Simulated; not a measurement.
# TeLi2Cl6, a composed functional: a self-consistent calculation at fixed positions

Program: an electronic-structure code (development build), plane waves with its own PAW datasets. The cell is a known structure type with other elements put in, then strained and with its atoms displaced. It was generated, and needn't be a real material.

## Input

Lengths are in Å, energies in eV and positions fractional. Keys for the starting density, mixing and convergence are left out.

```yaml
crystal:
  lattice:
    - [0.016664, 6.497996, -0.010029]
    - [6.473861, 0.016664, -0.013567]
    - [3.254856, 3.264422, -4.596926]
  atoms:
    - { symbol: Te, position: [0.984575, 0.007227, 0.991597] }
    - { symbol: Li, position: [0.253482, 0.750755, 0.501078] }
    - { symbol: Li, position: [0.7564, 0.270846, 0.473952] }
    - { symbol: Cl, position: [0.225944, 0.247635, 0.503074] }
    - { symbol: Cl, position: [0.732281, 0.730081, 0.499565] }
    - { symbol: Cl, position: [0.283541, 0.271657, 0.993906] }
    - { symbol: Cl, position: [0.232801, 0.71787, 0.022043] }
    - { symbol: Cl, position: [0.737476, 0.743855, 0.018697] }
    - { symbol: Cl, position: [0.753937, 0.246286, 0.007264] }
kpoints:
  mp_grid: { grid: [2, 2, 3], shift: [0, 0, 0] }
magnetization:
  spin_polarized: false
scf:
  occupations: { method: gaussian, width: 0.1606 }
hamiltonian:
  pseudopotentials: { kind: paw }
  xc:
    exchange: pbe
    correlation: pbe
    exx: [{ coeff: 0.168, omega: 1.194 }, { coeff: 0.094 }]
basis:
  ecutwfc: 420
```

## Result

The hybrid ran on the mesh above. Its free energy and density were then corrected to a 4×4×4 mesh, by adding the change that a PBE run showed between the two meshes.

- Free energy: -13876.1713 eV per cell, -1541.7968 eV per atom (its zero depends on the PAW datasets)
- Valence electrons: 64
- k-points at the start of the run: 8
- Spin: not polarised

Electrons near each atom are the smooth valence density's integral over a sphere (radii in Å: Te 1.40, Li 1.40, Cl 1.28). The spheres may overlap, only waves up to 11 Å⁻¹ are summed, and the values aren't ionic charges.

| Atom | Electrons |
|---|---|
| Te 1 | 14.65 |
| Li 2 | 2.12 |
| Li 3 | 2.14 |
| Cl 4 | 6.39 |
| Cl 5 | 6.35 |
| Cl 6 | 6.25 |
| Cl 7 | 6.30 |
| Cl 8 | 6.38 |
| Cl 9 | 6.45 |

Long-wave Fourier components of the smooth valence density, as its integral over the cell times exp(-iG·r), in electrons:

| h k l | d, Å | Re | Im |
|---|---|---|---|
| 1 0 1 | 5.309 | 12.5 | 1.67 |
| 0 1 1 | 5.299 | 13.0 | 0.09 |
| 1 0 0 | 5.294 | 12.2 | 1.20 |
| 0 1 0 | 5.278 | 9.98 | -0.62 |
| 1 1 1 | 4.598 | 18.4 | 5.65 |
| 0 0 1 | 4.585 | 18.4 | -1.00 |
| 1 -1 0 | 4.574 | 18.3 | 2.75 |
| 1 1 2 | 3.255 | 5.68 | 1.57 |
| 2 0 1 | 3.249 | 5.27 | 5.78 |
| 1 -1 -1 | 3.240 | 5.46 | 0.15 |
| 1 1 0 | 3.238 | 5.65 | 0.57 |
| 1 -1 1 | 3.237 | 5.36 | 2.75 |
| 0 2 1 | 3.237 | 5.58 | 0.41 |
| 2 1 2 | 2.777 | 10.5 | 1.93 |

This state isn't known to be the ground state.
